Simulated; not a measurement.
# Ru2O4, r2SCAN +U: a self-consistent calculation at fixed positions

Program: an electronic-structure code (development build), plane waves with its own PAW datasets. The cell is a known structure type with other elements put in, at an estimated volume. It was generated, and needn't be a real material.

## Input

Lengths are in Å, energies in eV and positions fractional. Keys for the starting density, mixing and convergence are left out.

```yaml
crystal:
  lattice:
    - [4.6355499, 0.0, 0.0]
    - [0.0, 4.6355499, 0.0]
    - [0.0, 0.0, 3.0471865]
  atoms:
    - { symbol: Ru, position: [0.0, 0.0, 0.0], spin: 4.0 }
    - { symbol: Ru, position: [0.5, 0.5, 0.5], spin: -4.0 }
    - { symbol: O, position: [0.304, 0.304, 0.0] }
    - { symbol: O, position: [0.696, 0.696, 0.0] }
    - { symbol: O, position: [0.804, 0.196, 0.5] }
    - { symbol: O, position: [0.196, 0.804, 0.5] }
kpoints:
  mp_grid: { grid: [4, 4, 6], shift: [0.5, 0.5, 0.5] }
magnetization:
  spin_polarized: true
scf:
  occupations: { method: fermi_dirac, width: 0.0186 }
hamiltonian:
  pseudopotentials: { kind: paw }
  xc: r2scan
  hubbard:
    projectors: all-electron-ortho-atomic
    sites: [{ species: Ru, l: d, u_eff: 1.26 }]
basis:
  ecutwfc: 500
```

## Result

- Free energy: -14050.3140 eV per cell, -2341.7190 eV per atom (its zero depends on the PAW datasets)
- Energy extrapolated to zero smearing: -14050.3140 eV per cell
- Valence electrons: 56
- k-points at the start of the run: 18
- Spin: collinear
- Total spin moment of the cell: about 0.0 μB

Electrons near each atom are the smooth valence density's integral over a sphere (radii in Å: Ru 1.40, O 0.95). The spheres may overlap, only waves up to 11 Å⁻¹ are summed, and the values aren't ionic charges. The spin moments are the program's own, from other spheres that don't overlap.

| Atom | Electrons | Spin moment, μB |
|---|---|---|
| Ru 1 | 15.57 | 1.07 |
| Ru 2 | 15.57 | -1.07 |
| O 3 | 5.75 | -0.03 |
| O 4 | 5.75 | -0.03 |
| O 5 | 5.75 | 0.03 |
| O 6 | 5.75 | 0.03 |

Long-wave Fourier components of the smooth valence density, as its integral over the cell times exp(-iG·r), in electrons:

| h k l | d, Å | Re | Im |
|---|---|---|---|
| 1 1 0 | 3.278 | 22.3 | 0.00 |
| 1 -1 0 | 3.278 | 22.3 | 0.00 |
| 0 1 1 | 2.546 | 10.8 | 0.00 |
| 0 1 -1 | 2.546 | 10.8 | 0.00 |
| 1 0 1 | 2.546 | 10.8 | 0.00 |
| 1 0 -1 | 2.546 | 10.8 | 0.00 |
| 0 2 0 | 2.318 | 3.26 | 0.00 |
| 2 0 0 | 2.318 | 3.26 | 0.00 |
| 1 1 1 | 2.232 | -12.2 | 0.00 |
| 1 1 -1 | 2.232 | -12.2 | 0.00 |
| 1 -1 1 | 2.232 | 12.2 | 0.00 |
| 1 -1 -1 | 2.232 | 12.2 | 0.00 |
| 1 2 0 | 2.073 | 7.67 | 0.00 |
| 1 -2 0 | 2.073 | -7.67 | 0.00 |

This state isn't known to be the ground state.
